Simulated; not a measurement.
# CsC, PBE: a self-consistent calculation at fixed positions

Program: an electronic-structure code (development build), plane waves with its own PAW datasets. The cell is disordered. It was generated, and needn't be a real material.

## Input

Lengths are in Å, energies in eV and positions fractional. Keys for the starting density, mixing and convergence are left out.

```yaml
crystal:
  lattice:
    - [4.277909, 0.126117, 0.175954]
    - [0.105156, 4.605504, -0.781747]
    - [-1.000702, 0.558615, 4.815365]
  atoms:
    - { symbol: Cs, position: [0.408702, 0.967715, 0.092223] }
    - { symbol: C, position: [0.860409, 0.679402, 0.62095] }
kpoints:
  mp_grid: { grid: [4, 4, 4], shift: [0.0, 0.0, 0.0] }
magnetization:
  spin_polarized: false
scf:
  occupations: { method: fermi_dirac }
  lower_state_search: "off"
hamiltonian:
  pseudopotentials: { kind: paw }
  xc: pbe
basis:
  ecutwfc: 420
```

## Result

- Free energy: -5915.7061 eV per cell, -2957.8530 eV per atom (its zero depends on the PAW datasets)
- Energy extrapolated to zero smearing: -5915.5964 eV per cell
- Valence electrons: 13
- k-points at the start of the run: 36
- Spin: not polarised

Electrons near each atom are the smooth valence density's integral over a sphere (radii in Å: Cs 1.40, C 1.06). The spheres may overlap, only waves up to 11 Å⁻¹ are summed, and the values aren't ionic charges.

| Atom | Electrons |
|---|---|
| Cs 1 | 6.67 |
| C 2 | 3.02 |

Long-wave Fourier components of the smooth valence density, as its integral over the cell times exp(-iG·r), in electrons:

| h k l | d, Å | Re | Im |
|---|---|---|---|
| 0 0 1 | 4.881 | 2.27 | -0.77 |
| 0 1 0 | 4.662 | 3.93 | 4.06 |
| 1 0 0 | 4.226 | -2.18 | -0.32 |
| 1 0 -1 | 3.476 | -1.38 | -6.13 |
| 0 1 -1 | 3.458 | 5.15 | 1.79 |
| 0 1 1 | 3.291 | 2.56 | -3.63 |
| 1 1 0 | 3.189 | -4.72 | -1.76 |
| 1 -1 0 | 3.076 | -1.97 | -3.21 |
| 1 0 1 | 2.973 | -5.06 | -0.22 |
| 1 1 -1 | 2.878 | 1.19 | -1.71 |
| 1 -1 -1 | 2.703 | -3.10 | -1.29 |
| 1 -1 1 | 2.512 | -1.37 | 1.94 |
| 1 1 1 | 2.501 | -1.02 | -1.74 |
| 0 0 2 | 2.441 | 0.76 | -3.10 |

This state isn't known to be the ground state.
